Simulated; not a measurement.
# Pa8, r2SCAN: a self-consistent calculation at fixed positions

Program: an electronic-structure code (development build), plane waves with its own PAW datasets. The cell is disordered. It was generated, and needn't be a real material.

## Input

Lengths are in Å, energies in eV and positions fractional. Keys for the starting density, mixing and convergence are left out.

```yaml
crystal:
  lattice:
    - [7.096662, -0.618471, 1.565105]
    - [-0.830179, 5.879512, 0.27735]
    - [-1.026395, 0.660518, 5.124673]
  atoms:
    - { symbol: Pa, position: [0.076604, 0.008454, 0.828217] }
    - { symbol: Pa, position: [0.983696, 0.558911, 0.616898] }
    - { symbol: Pa, position: [0.741961, 0.642462, 0.151739] }
    - { symbol: Pa, position: [0.666996, 0.871657, 0.601623] }
    - { symbol: Pa, position: [0.713685, 0.157046, 0.028892] }
    - { symbol: Pa, position: [0.432791, 0.28318, 0.49944] }
    - { symbol: Pa, position: [0.333646, 0.851078, 0.252535] }
    - { symbol: Pa, position: [0.111706, 0.38231, 0.155415] }
kpoints:
  mp_grid: { grid: [3, 3, 4], shift: [0.5, 0.5, 0.5] }
magnetization:
  spin_polarized: false
scf:
  occupations: { method: fermi_dirac, width: 0.0164 }
  lower_state_search: "off"
hamiltonian:
  pseudopotentials: { kind: paw }
  xc: r2scan
basis:
  ecutwfc: 500
```

## Result

- Free energy: -109256.0831 eV per cell, -13657.0104 eV per atom (its zero depends on the PAW datasets)
- Energy extrapolated to zero smearing: -109256.0759 eV per cell
- Valence electrons: 104
- k-points at the start of the run: 18
- Spin: not polarised

Electrons near each atom are the smooth valence density's integral over a sphere (radii in Å: Pa 1.40). The spheres may overlap, only waves up to 11 Å⁻¹ are summed, and the values aren't ionic charges.

| Atom | Electrons |
|---|---|
| Pa 1 | 10.02 |
| Pa 2 | 10.02 |
| Pa 3 | 10.12 |
| Pa 4 | 10.02 |
| Pa 5 | 10.11 |
| Pa 6 | 9.91 |
| Pa 7 | 9.99 |
| Pa 8 | 10.03 |

Long-wave Fourier components of the smooth valence density, as its integral over the cell times exp(-iG·r), in electrons:

| h k l | d, Å | Re | Im |
|---|---|---|---|
| 1 0 0 | 7.122 | 4.92 | 6.02 |
| 0 1 0 | 5.691 | 3.22 | 1.28 |
| 0 0 1 | 5.158 | 0.38 | -6.20 |
| 1 -1 0 | 5.003 | -3.20 | -0.61 |
| 1 0 1 | 4.285 | 4.59 | 13.3 |
| 0 1 1 | 4.278 | 5.17 | 3.43 |
| 1 0 -1 | 4.078 | 12.9 | -3.67 |
| 1 1 0 | 4.041 | -14.2 | 0.61 |
| 1 -1 -1 | 3.877 | -4.25 | -1.59 |
| 2 0 0 | 3.561 | -3.24 | -8.56 |
| 1 1 1 | 3.489 | 3.46 | -4.94 |
| 0 1 -1 | 3.486 | 2.81 | -10.6 |
| 2 -1 0 | 3.362 | -3.93 | 2.97 |
| 1 -1 1 | 3.361 | 0.89 | 9.77 |

This state isn't known to be the ground state.
